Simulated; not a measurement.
# Pt8La4AuLi, r2SCAN: a self-consistent calculation at fixed positions

Program: an electronic-structure code (development build), plane waves with its own PAW datasets. The cell is a known structure type with other elements put in, at an estimated volume. It was generated, and needn't be a real material.

## Input

Lengths are in Å, energies in eV and positions fractional. Keys for the starting density, mixing and convergence are left out.

```yaml
crystal:
  lattice:
    - [-6.224015, 0.0, 0.0]
    - [0.0, -6.217432, 0.0]
    - [0.0, 3.108716, 6.725732]
  atoms:
    - { symbol: Pt, position: [0.747, 0.7532, 0.0] }
    - { symbol: Pt, position: [0.253, 0.2468, 0.0] }
    - { symbol: Pt, position: [0.747, 0.2468, 0.0] }
    - { symbol: Pt, position: [0.253, 0.7532, 0.0] }
    - { symbol: La, position: [0.0, 0.14907, 0.29814] }
    - { symbol: La, position: [0.0, 0.85093, 0.70186] }
    - { symbol: La, position: [0.5, 0.35036, 0.70072] }
    - { symbol: La, position: [0.5, 0.64964, 0.29928] }
    - { symbol: Au, position: [0.5, 0.0, 0.0] }
    - { symbol: Pt, position: [0.7508, 0.0, 0.5] }
    - { symbol: Pt, position: [0.2492, 0.5, 0.5] }
    - { symbol: Pt, position: [0.2492, 0.0, 0.5] }
    - { symbol: Pt, position: [0.7508, 0.5, 0.5] }
    - { symbol: Li, position: [0.0, 0.5, 0.0] }
kpoints:
  mp_grid: { grid: [3, 3, 3], shift: [0.0, 0.0, 0.5] }
magnetization:
  spin_polarized: false
scf:
  occupations: { method: gaussian, width: 0.0515 }
  lower_state_search: "off"
hamiltonian:
  pseudopotentials: { kind: paw }
  xc: r2scan
basis:
  ecutwfc: 500
```

## Result

- Free energy: -138714.4464 eV per cell, -9908.1747 eV per atom (its zero depends on the PAW datasets)
- Energy extrapolated to zero smearing: -138714.4421 eV per cell
- Valence electrons: 210
- k-points at the start of the run: 8
- Spin: not polarised

Electrons near each atom are the smooth valence density's integral over a sphere (radii in Å: Pt 1.40, La 1.40, Au 1.40, Li 1.40). The spheres may overlap, only waves up to 11 Å⁻¹ are summed, and the values aren't ionic charges.

| Atom | Electrons |
|---|---|
| Pt 1 | 17.53 |
| Pt 2 | 17.53 |
| Pt 3 | 17.53 |
| Pt 4 | 17.53 |
| La 5 | 8.79 |
| La 6 | 8.79 |
| La 7 | 8.78 |
| La 8 | 8.78 |
| Au 9 | 19.58 |
| Pt 10 | 17.51 |
| Pt 11 | 17.51 |
| Pt 12 | 17.51 |
| Pt 13 | 17.51 |
| Li 14 | 4.15 |

Long-wave Fourier components of the smooth valence density, as its integral over the cell times exp(-iG·r), in electrons:

| h k l | d, Å | Re | Im |
|---|---|---|---|
| 0 0 1 | 6.726 | 9.15 | 0.00 |
| 1 0 0 | 6.224 | -15.0 | 0.00 |
| 0 1 0 | 5.644 | 15.1 | 0.00 |
| 0 1 -1 | 5.644 | 15.1 | 0.00 |
| 1 0 1 | 4.568 | -14.1 | 0.00 |
| 1 0 -1 | 4.568 | -14.1 | 0.00 |
| 1 1 0 | 4.181 | -1.97 | 0.00 |
| 1 1 -1 | 4.181 | -1.97 | 0.00 |
| 1 -1 0 | 4.181 | -1.97 | 0.00 |
| 1 -1 1 | 4.181 | -1.97 | 0.00 |
| 0 1 1 | 3.637 | 12.4 | 0.00 |
| 0 1 -2 | 3.637 | 12.4 | 0.00 |
| 0 0 2 | 3.363 | 95.2 | 0.00 |
| 1 1 1 | 3.140 | -30.7 | 0.00 |

This state isn't known to be the ground state.
